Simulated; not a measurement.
# Ba3Ce4O9, r2SCAN: a self-consistent calculation at fixed positions

Program: an electronic-structure code (development build), plane waves with its own PAW datasets. The cell is a known structure type with other elements put in, at an estimated volume. It was generated, and needn't be a real material.

## Input

Lengths are in Å, energies in eV and positions fractional. Keys for the starting density, mixing and convergence are left out.

```yaml
crystal:
  lattice:
    - [3.142342, 5.442696, 0.0]
    - [-3.142342, 5.442696, 0.0]
    - [0.0, -3.62846, 8.631889]
  atoms:
    - { symbol: Ba, position: [0.0, 0.0, 0.0] }
    - { symbol: Ba, position: [0.1633, 0.1633, 0.4899] }
    - { symbol: Ba, position: [0.5767, 0.5767, 0.7301] }
    - { symbol: Ce, position: [0.429, 0.429, 0.287] }
    - { symbol: Ce, position: [0.8615, 0.8615, 0.5845] }
    - { symbol: Ce, position: [0.7425, 0.7425, 0.2275] }
    - { symbol: Ce, position: [0.2992, 0.2992, 0.8976] }
    - { symbol: O, position: [0.146, 0.015, 0.747] }
    - { symbol: O, position: [0.586, 0.146, 0.747] }
    - { symbol: O, position: [0.015, 0.586, 0.747] }
    - { symbol: O, position: [0.131, 0.564, 0.417] }
    - { symbol: O, position: [0.722, 0.131, 0.417] }
    - { symbol: O, position: [0.564, 0.722, 0.417] }
    - { symbol: O, position: [0.039, 0.44, 0.09] }
    - { symbol: O, position: [0.611, 0.039, 0.09] }
    - { symbol: O, position: [0.44, 0.611, 0.09] }
kpoints:
  mp_grid: { grid: [4, 4, 2], shift: [0.5, 0.5, 0.0] }
magnetization:
  spin_polarized: false
scf:
  occupations: { method: fermi_dirac, width: 0.1384 }
  lower_state_search: standard
hamiltonian:
  pseudopotentials: { kind: paw }
  xc: r2scan
basis:
  ecutwfc: 500
```

## Result

- Free energy: -49397.6302 eV per cell, -3087.3519 eV per atom (its zero depends on the PAW datasets)
- Energy extrapolated to zero smearing: -49397.0553 eV per cell
- Valence electrons: 132
- k-points at the start of the run: 16
- Spin: not polarised

Electrons near each atom are the smooth valence density's integral over a sphere (radii in Å: Ba 1.40, Ce 1.40, O 0.95). The spheres may overlap, only waves up to 11 Å⁻¹ are summed, and the values aren't ionic charges.

| Atom | Electrons |
|---|---|
| Ba 1 | 7.39 |
| Ba 2 | 7.39 |
| Ba 3 | 7.33 |
| Ce 4 | 9.51 |
| Ce 5 | 9.55 |
| Ce 6 | 9.50 |
| Ce 7 | 9.45 |
| O 8 | 5.70 |
| O 9 | 5.70 |
| O 10 | 5.70 |
| O 11 | 5.72 |
| O 12 | 5.72 |
| O 13 | 5.72 |
| O 14 | 5.67 |
| O 15 | 5.67 |
| O 16 | 5.67 |

Long-wave Fourier components of the smooth valence density, as its integral over the cell times exp(-iG·r), in electrons:

| h k l | d, Å | Re | Im |
|---|---|---|---|
| 0 0 1 | 8.632 | -3.31 | -1.74 |
| 0 1 0 | 5.326 | -3.05 | 2.26 |
| 1 0 0 | 5.326 | -3.05 | 2.26 |
| 1 1 -1 | 5.326 | -3.05 | -2.26 |
| 1 0 -1 | 5.017 | -9.43 | -17.9 |
| 1 1 0 | 5.017 | -9.43 | 17.9 |
| 0 1 -1 | 5.017 | -9.43 | -17.9 |
| 0 0 2 | 4.316 | -3.18 | -0.17 |
| 0 1 1 | 4.166 | 3.94 | 3.01 |
| 1 0 1 | 4.166 | 3.94 | 3.01 |
| 1 1 -2 | 4.166 | 3.94 | -3.01 |
| 1 0 -2 | 3.752 | 0.59 | -0.46 |
| 1 1 1 | 3.752 | 0.59 | 0.46 |
| 0 1 -2 | 3.752 | 0.59 | -0.46 |

This state isn't known to be the ground state.
